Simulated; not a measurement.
# F2La2S2, r2SCAN: a self-consistent calculation at fixed positions

Program: an electronic-structure code (development build), plane waves with its own PAW datasets. The cell matches entry 1525874 of the Crystallography Open Database, at 1.008 times its volume per atom.

## Input

Lengths are in Å, energies in eV and positions fractional. Keys for the starting density, mixing and convergence are left out.

```yaml
crystal:
  lattice:
    - [4.04986552, 0.0, 0.0]
    - [0.0, 4.04986552, 0.0]
    - [0.0, 0.0, 6.98706563]
  atoms:
    - { symbol: F, position: [0.75, 0.25, 0.0] }
    - { symbol: F, position: [0.25, 0.75, 0.0] }
    - { symbol: La, position: [0.25, 0.25, 0.2305] }
    - { symbol: La, position: [0.75, 0.75, 0.7695] }
    - { symbol: S, position: [0.25, 0.25, 0.648] }
    - { symbol: S, position: [0.75, 0.75, 0.352] }
kpoints:
  mp_grid: { grid: [5, 5, 3], shift: [0.0, 0.0, 0.0] }
magnetization:
  spin_polarized: false
scf:
  occupations: { method: fermi_dirac }
  lower_state_search: "off"
hamiltonian:
  pseudopotentials: { kind: paw }
  xc: r2scan
basis:
  ecutwfc: 500
```

## Result

- Free energy: -15975.4441 eV per cell, -2662.5740 eV per atom (its zero depends on the PAW datasets)
- Energy extrapolated to zero smearing: -15975.4441 eV per cell
- Valence electrons: 48
- k-points at the start of the run: 12
- Spin: not polarised

Electrons near each atom are the smooth valence density's integral over a sphere (radii in Å: F 0.96, La 1.40, S 1.32). The spheres may overlap, only waves up to 11 Å⁻¹ are summed, and the values aren't ionic charges.

| Atom | Electrons |
|---|---|
| F 1 | 6.75 |
| F 2 | 6.75 |
| La 3 | 8.08 |
| La 4 | 8.08 |
| S 5 | 5.44 |
| S 6 | 5.44 |

Long-wave Fourier components of the smooth valence density, as its integral over the cell times exp(-iG·r), in electrons:

| h k l | d, Å | Re | Im |
|---|---|---|---|
| 0 0 1 | 6.987 | 9.22 | 0.00 |
| 0 1 1 | 3.504 | -4.44 | 0.00 |
| 0 1 -1 | 3.504 | 4.44 | 0.00 |
| 1 0 1 | 3.504 | -4.44 | 0.00 |
| 1 0 -1 | 3.504 | 4.44 | 0.00 |
| 0 0 2 | 3.494 | 0.13 | 0.00 |
| 1 1 0 | 2.864 | -1.59 | 0.00 |
| 1 -1 0 | 2.864 | 1.59 | 0.00 |
| 1 1 1 | 2.650 | 12.0 | 0.00 |
| 1 1 -1 | 2.650 | 12.0 | 0.00 |
| 1 -1 1 | 2.650 | -12.0 | 0.00 |
| 1 -1 -1 | 2.650 | -12.0 | 0.00 |
| 0 1 2 | 2.645 | -5.51 | 0.00 |
| 0 1 -2 | 2.645 | 5.51 | 0.00 |

This state isn't known to be the ground state.
